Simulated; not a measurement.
# Na2O6Fe4, r2SCAN: a self-consistent calculation at fixed positions

Program: an electronic-structure code (development build), plane waves with its own PAW datasets. The cell matches entry 1529899 of the Crystallography Open Database, at 1.031 times its volume per atom.

## Input

Lengths are in Å, energies in eV and positions fractional. Keys for the starting density, mixing and convergence are left out.

```yaml
crystal:
  lattice:
    - [1.53918822, 2.66595279, 0.0]
    - [4.61756465, -2.66595279, 0.0]
    - [0.0, 0.0, 7.85809383]
  atoms:
    - { symbol: Na, position: [0.0, 0.0, 0.5] }
    - { symbol: Na, position: [0.5, 0.5, 0.5] }
    - { symbol: O, position: [0.0, 0.33333, 0.665] }
    - { symbol: O, position: [0.5, 0.83333, 0.665] }
    - { symbol: O, position: [0.0, 0.66667, 0.335] }
    - { symbol: O, position: [0.5, 0.16667, 0.335] }
    - { symbol: O, position: [0.0, 0.0, 0.0] }
    - { symbol: O, position: [0.5, 0.5, 0.0] }
    - { symbol: Fe, position: [0.0, 0.33333, 0.1647] }
    - { symbol: Fe, position: [0.5, 0.83333, 0.1647] }
    - { symbol: Fe, position: [0.0, 0.66667, 0.8353] }
    - { symbol: Fe, position: [0.5, 0.16667, 0.8353] }
kpoints:
  mp_grid: { grid: [6, 4, 3], shift: [0.5, 0.5, 0.5] }
magnetization:
  spin_polarized: true
scf:
  occupations: { method: fermi_dirac, width: 0.0112 }
hamiltonian:
  pseudopotentials: { kind: paw }
  xc: r2scan
basis:
  ecutwfc: 500
```

## Result

- Free energy: -24332.9975 eV per cell, -2027.7498 eV per atom (its zero depends on the PAW datasets)
- Energy extrapolated to zero smearing: -24332.9967 eV per cell
- Valence electrons: 118
- k-points at the start of the run: 36 (the crystal's symmetry wasn't imposed)
- Spin: collinear
- Total spin moment of the cell: about -18.0 μB

Electrons near each atom are the smooth valence density's integral over a sphere (radii in Å: Na 1.40, O 0.95, Fe 1.40). The spheres may overlap, only waves up to 11 Å⁻¹ are summed, and the values aren't ionic charges. The spin moments are the program's own, from other spheres that don't overlap.

| Atom | Electrons | Spin moment, μB |
|---|---|---|
| Na 1 | 8.87 | -0.01 |
| Na 2 | 8.87 | -0.01 |
| O 3 | 5.62 | -0.40 |
| O 4 | 5.62 | -0.40 |
| O 5 | 5.62 | -0.40 |
| O 6 | 5.62 | -0.40 |
| O 7 | 5.70 | -0.32 |
| O 8 | 5.70 | -0.32 |
| Fe 9 | 15.13 | -3.77 |
| Fe 10 | 15.13 | -3.77 |
| Fe 11 | 15.13 | -3.77 |
| Fe 12 | 15.13 | -3.77 |

Long-wave Fourier components of the smooth valence density, as its integral over the cell times exp(-iG·r), in electrons:

| h k l | d, Å | Re | Im |
|---|---|---|---|
| 0 0 1 | 7.858 | 13.2 | 0.00 |
| 0 0 2 | 3.929 | -9.33 | 0.00 |
| 1 -1 0 | 2.666 | -8.29 | 0.00 |
| 1 1 0 | 2.666 | -8.29 | 0.00 |
| 0 2 0 | 2.666 | -8.29 | 0.00 |
| 0 0 3 | 2.619 | -29.5 | 0.00 |
| 1 -1 1 | 2.525 | 7.50 | 0.00 |
| 1 -1 -1 | 2.525 | -29.2 | 0.00 |
| 1 1 1 | 2.525 | -29.2 | 0.00 |
| 1 1 -1 | 2.525 | 7.50 | 0.00 |
| 0 2 1 | 2.525 | 7.49 | 0.00 |
| 0 2 -1 | 2.525 | -29.2 | 0.00 |
| 1 -1 2 | 2.206 | 68.6 | 0.00 |
| 1 -1 -2 | 2.206 | -7.88 | 0.00 |

This state isn't known to be the ground state.
